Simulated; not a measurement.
# NH3, PBE: a self-consistent calculation at fixed positions

Program: an electronic-structure code (development build), plane waves with its own PAW datasets. The system is an isolated atom, molecule or cluster in a periodic box.

## Input

Lengths are in Å, energies in eV and positions fractional. Keys for the starting density, mixing and convergence are left out.

```yaml
crystal:
  lattice:
    - [8.709721, 0.0, 0.0]
    - [0.0, 8.594826, 0.0]
    - [0.0, 0.0, 7.6635]
  atoms:
    - { symbol: "N", position: [0.489004667, 0.498445773, 0.536364342] }
    - { symbol: H, position: [0.459424625, 0.586603421, 0.463635658] }
    - { symbol: H, position: [0.407943246, 0.413396579, 0.52422014] }
    - { symbol: H, position: [0.592056754, 0.457711145, 0.508011045] }
kpoints:
  mp_grid: { grid: [1, 1, 1], shift: [0.0, 0.0, 0.0] }
magnetization:
  spin_polarized: false
scf:
  occupations: { method: fermi_dirac }
  lower_state_search: "off"
hamiltonian:
  pseudopotentials: { kind: paw }
  xc: pbe
basis:
  ecutwfc: 420
```

## Result

- Free energy: -432.5490 eV per cell, -108.1372 eV per atom (its zero depends on the PAW datasets)
- Energy extrapolated to zero smearing: -432.5490 eV per cell
- Valence electrons: 8
- k-points at the start of the run: 1
- Spin: not polarised

Electrons near each atom are the smooth valence density's integral over a sphere (radii in Å: N 1.02, H 0.66). The spheres may overlap, only waves up to 11 Å⁻¹ are summed, and the values aren't ionic charges.

| Atom | Electrons |
|---|---|
| N 1 | 5.51 |
| H 2 | 1.04 |
| H 3 | 0.95 |
| H 4 | 1.01 |

Long-wave Fourier components of the smooth valence density, as its integral over the cell times exp(-iG·r), in electrons:

| h k l | d, Å | Re | Im |
|---|---|---|---|
| 1 0 0 | 8.710 | -7.32 | -0.56 |
| 0 1 0 | 8.595 | -7.34 | -0.24 |
| 0 0 1 | 7.663 | -7.20 | 1.20 |
| 1 1 0 | 6.118 | 6.72 | 0.62 |
| 1 -1 0 | 6.118 | 6.75 | 0.31 |
| 1 0 1 | 5.753 | 6.68 | -0.61 |
| 1 0 -1 | 5.753 | 6.53 | 1.61 |
| 0 1 1 | 5.720 | 6.72 | -0.90 |
| 0 1 -1 | 5.720 | 6.52 | 1.37 |
| 1 1 1 | 4.781 | -6.24 | 0.44 |
| 1 1 -1 | 4.781 | -5.91 | -1.59 |
| 1 -1 1 | 4.781 | -6.08 | 0.83 |
| 1 -1 -1 | 4.781 | -6.12 | -1.35 |
| 2 0 0 | 4.355 | 5.64 | 0.94 |

This state isn't known to be the ground state.
